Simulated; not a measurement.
# Sn3Hf, PBE: a self-consistent calculation at fixed positions

Program: an electronic-structure code (development build), plane waves with its own PAW datasets. The cell is a known structure type with other elements put in, then strained and with its atoms displaced. It was generated, and needn't be a real material.

## Input

Lengths are in Å, energies in eV and positions fractional. Keys for the starting density, mixing and convergence are left out.

```yaml
crystal:
  lattice:
    - [4.696962, -0.04284, -0.051417]
    - [-0.04284, 4.61606, 0.017082]
    - [-0.051417, 0.017082, 4.816548]
  atoms:
    - { symbol: Sn, position: [0.003811, 0.475693, 0.464235] }
    - { symbol: Sn, position: [0.492056, 0.01138, 0.51112] }
    - { symbol: Sn, position: [0.55281, 0.521589, 0.979343] }
    - { symbol: Hf, position: [0.942755, 0.983588, 0.987773] }
kpoints:
  mp_grid: { grid: [4, 4, 4], shift: [0.5, 0.5, 0.0] }
magnetization:
  spin_polarized: false
scf:
  occupations: { method: fermi_dirac }
  lower_state_search: "off"
hamiltonian:
  pseudopotentials: { kind: paw }
  xc: pbe
basis:
  ecutwfc: 420
```

## Result

- Free energy: -33793.3956 eV per cell, -8448.3489 eV per atom (its zero depends on the PAW datasets)
- Energy extrapolated to zero smearing: -33793.3423 eV per cell
- Valence electrons: 68
- k-points at the start of the run: 32
- Spin: not polarised

Electrons near each atom are the smooth valence density's integral over a sphere (radii in Å: Sn 1.40, Hf 1.40). The spheres may overlap, only waves up to 11 Å⁻¹ are summed, and the values aren't ionic charges.

| Atom | Electrons |
|---|---|
| Sn 1 | 12.19 |
| Sn 2 | 12.20 |
| Sn 3 | 12.27 |
| Hf 4 | 23.78 |

Long-wave Fourier components of the smooth valence density, as its integral over the cell times exp(-iG·r), in electrons:

| h k l | d, Å | Re | Im |
|---|---|---|---|
| 0 0 1 | 4.816 | 10.9 | 1.40 |
| 1 0 0 | 4.696 | 9.84 | 10.4 |
| 0 1 0 | 4.615 | 10.7 | 1.27 |
| 1 0 -1 | 3.399 | 10.0 | 12.6 |
| 0 1 1 | 3.344 | 8.70 | 7.89 |
| 1 0 1 | 3.326 | 8.11 | 7.70 |
| 1 -1 0 | 3.322 | 8.97 | 3.49 |
| 0 1 -1 | 3.321 | 9.80 | 2.20 |
| 1 1 0 | 3.262 | 6.60 | 3.35 |
| 1 -1 -1 | 2.761 | 37.6 | -0.98 |
| 1 1 -1 | 2.713 | 35.8 | 1.59 |
| 1 -1 1 | 2.709 | 37.4 | 5.54 |
| 1 1 1 | 2.688 | 34.7 | 7.68 |
| 0 0 2 | 2.408 | 33.1 | 5.85 |

This state isn't known to be the ground state.
